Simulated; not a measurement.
# Ge2BaAl2, a composed functional: a self-consistent calculation at fixed positions

Program: an electronic-structure code (development build), plane waves with its own PAW datasets. The cell is strained, with displaced atoms. It was generated, and needn't be a real material.

## Input

Lengths are in Å, energies in eV and positions fractional. Keys for the starting density, mixing and convergence are left out.

```yaml
crystal:
  lattice:
    - [-0.054572, 4.064307, -0.016017]
    - [4.084431, -0.054572, 0.026993]
    - [1.971544, 2.030612, -6.492473]
  atoms:
    - { symbol: Ge, position: [0.435459, 0.344196, 0.275492] }
    - { symbol: Ge, position: [0.644571, 0.671521, 0.634706] }
    - { symbol: Ba, position: [0.009741, 0.970009, 0.997462] }
    - { symbol: Al, position: [0.765506, 0.219286, 0.51118] }
    - { symbol: Al, position: [0.195612, 0.684023, 0.471642] }
kpoints:
  mp_grid: { grid: [5, 5, 3], shift: [0.5, 0.0, 0.5] }
magnetization:
  spin_polarized: false
scf:
  occupations: { method: fermi_dirac, width: 0.0171 }
  lower_state_search: "off"
hamiltonian:
  pseudopotentials: { kind: paw }
  xc: { exchange: { rpbe: 0.22, b88: 0.78 }, correlation: lda }
basis:
  ecutwfc: 420
```

## Result

- Free energy: -15819.2794 eV per cell, -3163.8559 eV per atom (its zero depends on the PAW datasets)
- Energy extrapolated to zero smearing: -15819.2793 eV per cell
- Valence electrons: 44
- k-points at the start of the run: 38
- Spin: not polarised

Electrons near each atom are the smooth valence density's integral over a sphere (radii in Å: Ge 1.40, Ba 1.40, Al 1.40). The spheres may overlap, only waves up to 11 Å⁻¹ are summed, and the values aren't ionic charges.

| Atom | Electrons |
|---|---|
| Ge 1 | 13.35 |
| Ge 2 | 13.69 |
| Ba 3 | 7.41 |
| Al 4 | 2.75 |
| Al 5 | 2.69 |

Long-wave Fourier components of the smooth valence density, as its integral over the cell times exp(-iG·r), in electrons:

| h k l | d, Å | Re | Im |
|---|---|---|---|
| 0 0 1 | 6.497 | -7.17 | -3.21 |
| 0 1 0 | 3.910 | -6.89 | 1.46 |
| 1 0 1 | 3.886 | -0.59 | -0.52 |
| 0 1 1 | 3.881 | -6.63 | -1.66 |
| 1 0 0 | 3.870 | -11.7 | 4.18 |
| 0 0 2 | 3.249 | -5.67 | -6.69 |
| 0 1 -1 | 2.991 | 21.8 | -5.76 |
| 1 0 2 | 2.975 | 21.9 | 5.88 |
| 1 0 -1 | 2.952 | 18.1 | -9.11 |
| 0 1 2 | 2.952 | 19.6 | 10.0 |
| 1 -1 0 | 2.919 | 19.9 | -4.24 |
| 1 1 1 | 2.842 | 20.4 | -0.29 |
| 1 -1 1 | 2.678 | -9.96 | -1.74 |
| 1 -1 -1 | 2.648 | 1.98 | -0.29 |

This state isn't known to be the ground state.
